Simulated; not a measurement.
# Pt3Gd, a composed functional: a self-consistent calculation at fixed positions

Program: an electronic-structure code (development build), plane waves with its own PAW datasets. The cell matches entry 1523412 of the Crystallography Open Database, at 1.042 times its volume per atom.

## Input

Lengths are in Å, energies in eV and positions fractional. Keys for the starting density, mixing and convergence are left out.

```yaml
crystal:
  lattice:
    - [4.148131, 0.0, 0.0]
    - [0.0, 4.148131, 0.0]
    - [0.0, 0.0, 4.148131]
  atoms:
    - { symbol: Pt, position: [0.0, 0.5, 0.5] }
    - { symbol: Pt, position: [0.5, 0.0, 0.5] }
    - { symbol: Pt, position: [0.5, 0.5, 0.0] }
    - { symbol: Gd, position: [0.0, 0.0, 0.0] }
kpoints:
  mp_grid: { grid: [4, 4, 4], shift: [0.0, 0.0, 0.0] }
magnetization:
  spin_polarized: false
scf:
  occupations: { method: fermi_dirac, width: 0.0483 }
  lower_state_search: standard
hamiltonian:
  pseudopotentials: { kind: paw }
  xc: { exchange: r2scan, correlation: pbesol }
basis:
  ecutwfc: 500
```

## Result

- Free energy: -47004.1269 eV per cell, -11751.0317 eV per atom (its zero depends on the PAW datasets)
- Energy extrapolated to zero smearing: -47004.0997 eV per cell
- Valence electrons: 72
- k-points at the start of the run: 36 (the crystal's symmetry wasn't imposed)
- Spin: not polarised

Electrons near each atom are the smooth valence density's integral over a sphere (radii in Å: Pt 1.40, Gd 1.40). The spheres may overlap, only waves up to 11 Å⁻¹ are summed, and the values aren't ionic charges.

| Atom | Electrons |
|---|---|
| Pt 1 | 17.01 |
| Pt 2 | 17.01 |
| Pt 3 | 17.01 |
| Gd 4 | 16.02 |

Long-wave Fourier components of the smooth valence density, as its integral over the cell times exp(-iG·r), in electrons:

| h k l | d, Å | Re | Im |
|---|---|---|---|
| 0 0 1 | 4.148 | -0.55 | 0.00 |
| 0 1 0 | 4.148 | -0.55 | 0.00 |
| 1 0 0 | 4.148 | -0.55 | 0.00 |
| 0 1 1 | 2.933 | -0.39 | 0.00 |
| 0 1 -1 | 2.933 | -0.39 | 0.00 |
| 1 0 1 | 2.933 | -0.39 | 0.00 |
| 1 0 -1 | 2.933 | -0.39 | 0.00 |
| 1 1 0 | 2.933 | -0.39 | 0.00 |
| 1 -1 0 | 2.933 | -0.39 | 0.00 |
| 1 1 1 | 2.395 | 33.7 | 0.00 |
| 1 1 -1 | 2.395 | 33.7 | 0.00 |
| 1 -1 1 | 2.395 | 33.7 | 0.00 |
| 1 -1 -1 | 2.395 | 33.7 | 0.00 |
| 0 0 2 | 2.074 | 27.4 | 0.00 |

This state isn't known to be the ground state.
